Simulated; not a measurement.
# TlPt2Co2, PBE with spin-orbit coupling: a self-consistent calculation at fixed positions

Program: an electronic-structure code (development build), plane waves with its own PAW datasets. The cell is a known structure type with other elements put in, at an estimated volume. It was generated, and needn't be a real material.

## Input

Lengths are in Å, energies in eV and positions fractional. Keys for the starting density, mixing and convergence are left out.

```yaml
crystal:
  lattice:
    - [0.0, 3.603997, 0.0]
    - [3.603997, 0.0, 0.0]
    - [1.801998, 1.801998, -6.321198]
  atoms:
    - { symbol: Tl, position: [0.0, 0.0, 0.0] }
    - { symbol: Pt, position: [0.3537, 0.3537, 0.2926] }
    - { symbol: Pt, position: [0.6463, 0.6463, 0.7074] }
    - { symbol: Co, position: [0.75, 0.25, 0.5], spin: 3, spin_axis: [0.26439, 0.26439, -0.92746] }
    - { symbol: Co, position: [0.25, 0.75, 0.5], spin: 3, spin_axis: [0.26439, 0.26439, -0.92746] }
kpoints:
  mp_grid: { grid: [5, 5, 3], shift: [0.5, 0.5, 0.5] }
magnetization:
  noncollinear: true
  spin_orbit: true
scf:
  occupations: { method: fermi_dirac }
hamiltonian:
  pseudopotentials: { kind: paw_fr }
  xc: pbe
basis:
  ecutwfc: 420
```

## Result

- Free energy: -46843.4593 eV per cell, -9368.6919 eV per atom (its zero depends on the PAW datasets)
- Energy extrapolated to zero smearing: -46843.3724 eV per cell
- Valence electrons: 83
- k-points at the start of the run: 24
- Spin: spinor wavefunctions
- Total spin moment of the cell: about (-0.1, -0.1, -4.3) μB

Electrons near each atom are the smooth valence density's integral over a sphere (radii in Å: Tl 1.40, Pt 1.40, Co 1.39). The spheres may overlap, only waves up to 11 Å⁻¹ are summed, and the values aren't ionic charges. The spin moments are the program's own, under a smooth weight round each atom that overlaps its neighbours', so an atom can show some of a neighbour's spin and they needn't add up to the total.

| Atom | Electrons | Spin moment (x, y, z), μB |
|---|---|---|
| Tl 1 | 11.21 | 0.00, 0.00, -0.01 |
| Pt 2 | 17.42 | -0.01, -0.01, -0.47 |
| Pt 3 | 17.42 | -0.01, -0.01, -0.47 |
| Co 4 | 17.85 | -0.03, -0.03, -1.61 |
| Co 5 | 17.85 | -0.03, -0.03, -1.61 |

Long-wave Fourier components of the smooth valence density, as its integral over the cell times exp(-iG·r), in electrons:

| h k l | d, Å | Re | Im |
|---|---|---|---|
| 0 0 1 | 6.321 | -28.8 | 0.00 |
| 0 1 0 | 3.466 | -6.81 | 0.00 |
| 1 0 0 | 3.466 | -6.81 | 0.00 |
| 0 1 1 | 3.466 | -6.81 | 0.00 |
| 1 0 1 | 3.466 | -6.81 | 0.00 |
| 0 0 2 | 3.161 | 13.6 | 0.00 |
| 0 1 -1 | 2.739 | 24.6 | 0.00 |
| 1 0 -1 | 2.739 | 24.6 | 0.00 |
| 0 1 2 | 2.739 | 24.6 | 0.00 |
| 1 0 2 | 2.739 | 24.6 | 0.00 |
| 1 -1 0 | 2.548 | 0.90 | 0.00 |
| 1 1 1 | 2.548 | 0.90 | 0.00 |
| 1 1 0 | 2.364 | 22.4 | 0.00 |
| 1 -1 1 | 2.364 | 22.4 | 0.00 |

This state isn't known to be the ground state.
